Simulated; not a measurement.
# Ag2Cu2S4, r2SCAN +U: a self-consistent calculation at fixed positions

Program: an electronic-structure code (development build), plane waves with its own PAW datasets. The cell is a known structure type with other elements put in, at an estimated volume. It was generated, and needn't be a real material.

## Input

Lengths are in Å, energies in eV and positions fractional. Keys for the starting density, mixing and convergence are left out.

```yaml
crystal:
  lattice:
    - [0.0, 6.14728544, 0.0]
    - [3.54914668, 0.0, 0.0]
    - [0.0, -2.04909548, 6.92800889]
  atoms:
    - { symbol: Ag, position: [0.156, 0.0, 0.468] }
    - { symbol: Ag, position: [0.656, 0.5, 0.468] }
    - { symbol: Cu, position: [0.0, 0.0, 0.0], spin: 1.0 }
    - { symbol: Cu, position: [0.5, 0.5, 0.0], spin: 1.0 }
    - { symbol: S, position: [0.2713, 0.0, 0.8139] }
    - { symbol: S, position: [0.7713, 0.5, 0.8139] }
    - { symbol: S, position: [0.2341, 0.5, 0.2023] }
    - { symbol: S, position: [0.7341, 0.0, 0.2023] }
kpoints:
  mp_grid: { grid: [3, 5, 3], shift: [0.0, 0.5, 0.5] }
magnetization:
  spin_polarized: true
scf:
  occupations: { method: methfessel_paxton, width: 0.2736 }
hamiltonian:
  pseudopotentials: { kind: paw }
  xc: r2scan
  hubbard:
    projectors: all-electron-ortho-atomic
    sites: [{ species: Cu, l: d, u_eff: 6.07 }]
basis:
  ecutwfc: 500
```

## Result

- Free energy: -32091.2815 eV per cell, -4011.4102 eV per atom (its zero depends on the PAW datasets)
- Energy extrapolated to zero smearing: -32091.2839 eV per cell
- Valence electrons: 100
- k-points at the start of the run: 15
- Spin: collinear
- Total spin moment of the cell: about 2.0 μB

Electrons near each atom are the smooth valence density's integral over a sphere (radii in Å: Ag 1.40, Cu 1.40, S 1.32). The spheres may overlap, only waves up to 11 Å⁻¹ are summed, and the values aren't ionic charges. The spin moments are the program's own, from other spheres that don't overlap.

| Atom | Electrons | Spin moment, μB |
|---|---|---|
| Ag 1 | 17.97 | 0.07 |
| Ag 2 | 17.97 | 0.07 |
| Cu 3 | 18.61 | 0.20 |
| Cu 4 | 18.61 | 0.20 |
| S 5 | 5.24 | 0.31 |
| S 6 | 5.24 | 0.31 |
| S 7 | 5.23 | 0.24 |
| S 8 | 5.23 | 0.24 |

Long-wave Fourier components of the smooth valence density, as its integral over the cell times exp(-iG·r), in electrons:

| h k l | d, Å | Re | Im |
|---|---|---|---|
| 0 0 1 | 6.928 | 8.78 | -7.27 |
| 0 0 2 | 3.464 | 46.6 | 11.8 |
| 1 1 0 | 3.041 | 42.3 | -21.1 |
| 1 -1 0 | 3.041 | 42.3 | -21.1 |
| 2 0 -1 | 3.041 | 42.3 | 21.1 |
| 1 1 -1 | 2.947 | 9.71 | 22.7 |
| 1 -1 -1 | 2.947 | 9.71 | 22.7 |
| 2 0 0 | 2.947 | 9.71 | -22.7 |
| 1 1 1 | 2.646 | 18.2 | 15.6 |
| 1 -1 1 | 2.646 | 18.2 | 15.6 |
| 2 0 -2 | 2.646 | 18.2 | -15.6 |
| 1 1 -2 | 2.471 | 26.8 | -21.5 |
| 1 -1 -2 | 2.471 | 26.8 | -21.5 |
| 2 0 1 | 2.471 | 26.8 | 21.5 |

This state isn't known to be the ground state.
